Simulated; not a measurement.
# Cr, r2SCAN: a self-consistent calculation at fixed positions

Program: an electronic-structure code (development build), plane waves with its own PAW datasets. The system is an isolated atom, molecule or cluster in a periodic box.

## Input

Lengths are in Å, energies in eV and positions fractional. Keys for the starting density, mixing and convergence are left out.

```yaml
crystal:
  lattice:
    - [11.346106, 0.0, 0.0]
    - [0.0, 10.740054, 0.0]
    - [0.0, 0.0, 10.645078]
  atoms:
    - { symbol: Cr, position: [0.5, 0.5, 0.5], spin: 6.0 }
kpoints:
  mp_grid: { grid: [1, 1, 1], shift: [0.0, 0.0, 0.0] }
magnetization:
  spin_polarized: true
scf:
  occupations: { method: fermi_dirac, width: 0.02 }
hamiltonian:
  pseudopotentials: { kind: paw }
  xc: r2scan
basis:
  ecutwfc: 500
```

## Result

- Free energy: -3379.2286 eV per cell, -3379.2286 eV per atom (its zero depends on the PAW datasets)
- Energy extrapolated to zero smearing: -3379.2286 eV per cell
- Valence electrons: 14
- k-points at the start of the run: 1
- Spin: collinear
- Total spin moment of the cell: about 6.0 μB

Electrons near each atom are the smooth valence density's integral over a sphere (radii in Å: Cr 1.40). The spheres may overlap, only waves up to 11 Å⁻¹ are summed, and the values aren't ionic charges. The spin moments are the program's own, from other spheres that don't overlap.

| Atom | Electrons | Spin moment, μB |
|---|---|---|
| Cr 1 | 12.80 | 6.00 |

Long-wave Fourier components of the smooth valence density, as its integral over the cell times exp(-iG·r), in electrons:

| h k l | d, Å | Re | Im |
|---|---|---|---|
| 1 0 0 | 11.346 | -13.5 | 0.00 |
| 0 1 0 | 10.740 | -13.5 | 0.00 |
| 0 0 1 | 10.645 | -13.4 | 0.00 |
| 1 1 0 | 7.800 | 13.0 | 0.00 |
| 1 -1 0 | 7.800 | 13.0 | 0.00 |
| 1 0 1 | 7.763 | 13.0 | 0.00 |
| 1 0 -1 | 7.763 | 13.0 | 0.00 |
| 0 1 1 | 7.561 | 13.0 | 0.00 |
| 0 1 -1 | 7.561 | 13.0 | 0.00 |
| 1 1 1 | 6.292 | -12.6 | 0.00 |
| 1 1 -1 | 6.292 | -12.6 | 0.00 |
| 1 -1 1 | 6.292 | -12.6 | 0.00 |
| 1 -1 -1 | 6.292 | -12.6 | 0.00 |
| 2 0 0 | 5.673 | 12.3 | 0.00 |

This state isn't known to be the ground state.
